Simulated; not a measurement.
# Zr2Pd6Si6, a composed functional: a self-consistent calculation at fixed positions

Program: an electronic-structure code (development build), plane waves with its own PAW datasets. The cell is strained, with displaced atoms. It was generated, and needn't be a real material.

## Input

Lengths are in Å, energies in eV and positions fractional. Keys for the starting density, mixing and convergence are left out.

```yaml
crystal:
  lattice:
    - [3.902813, -0.010601, -0.028106]
    - [1.973027, -8.09888, 0.259492]
    - [0.051888, 0.247635, -7.175792]
  atoms:
    - { symbol: Zr, position: [0.010889, 0.964188, 0.749773] }
    - { symbol: Zr, position: [0.995119, 0.017933, 0.259664] }
    - { symbol: Pd, position: [0.151807, 0.64785, 0.41564] }
    - { symbol: Pd, position: [0.826934, 0.365446, 0.950864] }
    - { symbol: Pd, position: [0.827743, 0.345238, 0.577193] }
    - { symbol: Pd, position: [0.214359, 0.644743, 0.051704] }
    - { symbol: Pd, position: [0.610234, 0.69938, 0.721725] }
    - { symbol: Pd, position: [0.369317, 0.317913, 0.236466] }
    - { symbol: Si, position: [0.408646, 0.140783, 0.986559] }
    - { symbol: Si, position: [0.588412, 0.833209, 0.479246] }
    - { symbol: Si, position: [0.525939, 0.854155, 0.03419] }
    - { symbol: Si, position: [0.468888, 0.130164, 0.547844] }
    - { symbol: Si, position: [0.252416, 0.471795, 0.780207] }
    - { symbol: Si, position: [0.800783, 0.542476, 0.242527] }
kpoints:
  mp_grid: { grid: [5, 3, 3], shift: [0.0, 0.0, 0.0] }
magnetization:
  spin_polarized: false
scf:
  occupations: { method: fermi_dirac }
  lower_state_search: "off"
hamiltonian:
  pseudopotentials: { kind: paw }
  xc: { exchange: pbe, correlation: vwn5 }
basis:
  ecutwfc: 420
```

## Result

- Free energy: -54514.5730 eV per cell, -3893.8981 eV per atom (its zero depends on the PAW datasets)
- Energy extrapolated to zero smearing: -54514.4885 eV per cell
- Valence electrons: 156
- k-points at the start of the run: 23
- Spin: not polarised

Electrons near each atom are the smooth valence density's integral over a sphere (radii in Å: Zr 1.40, Pd 1.40, Si 1.40). The spheres may overlap, only waves up to 11 Å⁻¹ are summed, and the values aren't ionic charges.

| Atom | Electrons |
|---|---|
| Zr 1 | 10.05 |
| Zr 2 | 10.00 |
| Pd 3 | 17.67 |
| Pd 4 | 17.52 |
| Pd 5 | 17.35 |
| Pd 6 | 17.64 |
| Pd 7 | 17.68 |
| Pd 8 | 17.50 |
| Si 9 | 3.70 |
| Si 10 | 4.03 |
| Si 11 | 3.67 |
| Si 12 | 3.46 |
| Si 13 | 3.53 |
| Si 14 | 3.79 |

Long-wave Fourier components of the smooth valence density, as its integral over the cell times exp(-iG·r), in electrons:

| h k l | d, Å | Re | Im |
|---|---|---|---|
| 0 1 0 | 8.079 | -30.6 | 2.91 |
| 0 0 1 | 7.163 | 1.20 | -1.02 |
| 0 1 -1 | 5.551 | 5.60 | -5.31 |
| 0 1 1 | 5.187 | -13.0 | -0.89 |
| 0 2 0 | 4.040 | -18.4 | 3.31 |
| 1 1 0 | 3.799 | 21.0 | -1.07 |
| 1 0 0 | 3.788 | 12.6 | -2.02 |
| 0 2 -1 | 3.626 | 11.7 | 4.81 |
| 0 0 2 | 3.581 | -1.37 | -6.25 |
| 0 2 1 | 3.420 | -3.12 | 0.96 |
| 1 0 1 | 3.391 | -34.3 | -7.22 |
| 0 1 -2 | 3.360 | -15.3 | -2.38 |
| 1 1 -1 | 3.358 | -33.4 | -0.20 |
| 1 1 1 | 3.354 | 39.8 | 0.52 |

This state isn't known to be the ground state.
